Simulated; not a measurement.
# NiI2, PBE: a self-consistent calculation at fixed positions

Program: an electronic-structure code (development build), plane waves with its own PAW datasets. The cell matches entry 1010056 of the Crystallography Open Database, at 1.042 times its volume per atom.

## Input

Lengths are in Å, energies in eV and positions fractional. Keys for the starting density, mixing and convergence are left out.

```yaml
crystal:
  lattice:
    - [3.949435, 0.0, 0.0]
    - [-1.974718, 3.420312, 0.0]
    - [-1.974718, 1.140104, 6.634777]
  atoms:
    - { symbol: Ni, position: [0.0, 0.0, 0.0] }
    - { symbol: I, position: [0.25, 0.75, 0.75] }
    - { symbol: I, position: [0.75, 0.25, 0.25] }
kpoints:
  mp_grid: { grid: [5, 5, 3], shift: [0.0, 0.0, 0.5] }
magnetization:
  spin_polarized: false
scf:
  occupations: { method: fermi_dirac }
  lower_state_search: "off"
hamiltonian:
  pseudopotentials: { kind: paw }
  xc: pbe
basis:
  ecutwfc: 420
```

## Result

- Free energy: -20865.5045 eV per cell, -6955.1682 eV per atom (its zero depends on the PAW datasets)
- Energy extrapolated to zero smearing: -20865.4286 eV per cell
- Valence electrons: 52
- k-points at the start of the run: 24
- Spin: not polarised

Electrons near each atom are the smooth valence density's integral over a sphere (radii in Å: Ni 1.38, I 1.40). The spheres may overlap, only waves up to 11 Å⁻¹ are summed, and the values aren't ionic charges.

| Atom | Electrons |
|---|---|
| Ni 1 | 17.16 |
| I 2 | 15.02 |
| I 3 | 15.02 |

Long-wave Fourier components of the smooth valence density, as its integral over the cell times exp(-iG·r), in electrons:

| h k l | d, Å | Re | Im |
|---|---|---|---|
| 0 0 1 | 6.635 | 16.8 | 0.00 |
| 0 1 0 | 3.371 | 14.3 | 0.00 |
| 1 0 0 | 3.371 | 14.3 | 0.00 |
| 1 -1 -1 | 3.371 | 14.3 | 0.00 |
| 0 0 2 | 3.317 | -7.68 | 0.00 |
| 0 1 1 | 3.235 | -7.42 | 0.00 |
| 1 -1 0 | 3.235 | -7.42 | 0.00 |
| 1 0 -1 | 3.235 | -7.42 | 0.00 |
| 0 1 -1 | 2.819 | 32.2 | 0.00 |
| 1 0 1 | 2.819 | 32.2 | 0.00 |
| 1 -1 -2 | 2.819 | 32.2 | 0.00 |
| 0 1 2 | 2.594 | 12.5 | 0.00 |
| 1 0 -2 | 2.594 | 12.5 | 0.00 |
| 1 -1 1 | 2.594 | 12.5 | 0.00 |

This state isn't known to be the ground state.
